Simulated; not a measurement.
# Al8, PBE: a self-consistent calculation at fixed positions

Program: an electronic-structure code (development build), plane waves with its own PAW datasets. The cell is strained, with displaced atoms. It was generated, and needn't be a real material.

## Input

Lengths are in Å, energies in eV and positions fractional. Keys for the starting density, mixing and convergence are left out.

```yaml
crystal:
  lattice:
    - [0.009464, 4.117213, 4.050951]
    - [1.900744, -1.998292, 3.995369]
    - [3.952549, 4.133667, -0.006989]
  atoms:
    - { symbol: Al, position: [0.980332, 0.006124, 0.025803] }
    - { symbol: Al, position: [0.962487, 0.960203, 0.517518] }
    - { symbol: Al, position: [0.992567, 0.501067, 0.763269] }
    - { symbol: Al, position: [0.013749, 0.465433, 0.248468] }
    - { symbol: Al, position: [0.516519, 0.934812, 0.99671] }
    - { symbol: Al, position: [0.48666, 0.998965, 0.479727] }
    - { symbol: Al, position: [0.521579, 0.47321, 0.745338] }
    - { symbol: Al, position: [0.511097, 0.479405, 0.262894] }
kpoints:
  mp_grid: { grid: [4, 4, 4], shift: [0.5, 0.5, 0.0] }
magnetization:
  spin_polarized: false
scf:
  occupations: { method: fermi_dirac }
  lower_state_search: "off"
hamiltonian:
  pseudopotentials: { kind: paw }
  xc: pbe
basis:
  ecutwfc: 420
```

## Result

- Free energy: -4299.4950 eV per cell, -537.4369 eV per atom (its zero depends on the PAW datasets)
- Energy extrapolated to zero smearing: -4299.4400 eV per cell
- Valence electrons: 24
- k-points at the start of the run: 32
- Spin: not polarised

Electrons near each atom are the smooth valence density's integral over a sphere (radii in Å: Al 1.40). The spheres may overlap, only waves up to 11 Å⁻¹ are summed, and the values aren't ionic charges.

| Atom | Electrons |
|---|---|
| Al 1 | 2.20 |
| Al 2 | 2.21 |
| Al 3 | 2.23 |
| Al 4 | 2.17 |
| Al 5 | 2.26 |
| Al 6 | 2.19 |
| Al 7 | 2.17 |
| Al 8 | 2.24 |

Long-wave Fourier components of the smooth valence density, as its integral over the cell times exp(-iG·r), in electrons:

| h k l | d, Å | Re | Im |
|---|---|---|---|
| 1 0 1 | 4.944 | -0.02 | 0.21 |
| 0 0 1 | 4.789 | -0.02 | -0.26 |
| 1 0 0 | 4.638 | -0.04 | 0.88 |
| 0 1 0 | 4.548 | -0.10 | 0.17 |
| 1 1 0 | 4.024 | -0.08 | 0.10 |
| 0 1 -1 | 3.716 | 0.22 | 0.34 |
| 1 1 1 | 3.635 | -0.18 | -0.60 |
| 1 -1 1 | 3.119 | 0.24 | 0.51 |
| 0 1 1 | 2.995 | -0.16 | -0.03 |
| 1 0 2 | 2.857 | 0.01 | -0.28 |
| 1 -1 0 | 2.796 | 0.04 | 0.14 |
| 2 0 1 | 2.761 | -0.03 | -0.29 |
| 2 1 1 | 2.743 | 0.06 | -0.22 |
| 1 1 -1 | 2.721 | 0.01 | -0.22 |

This state isn't known to be the ground state.
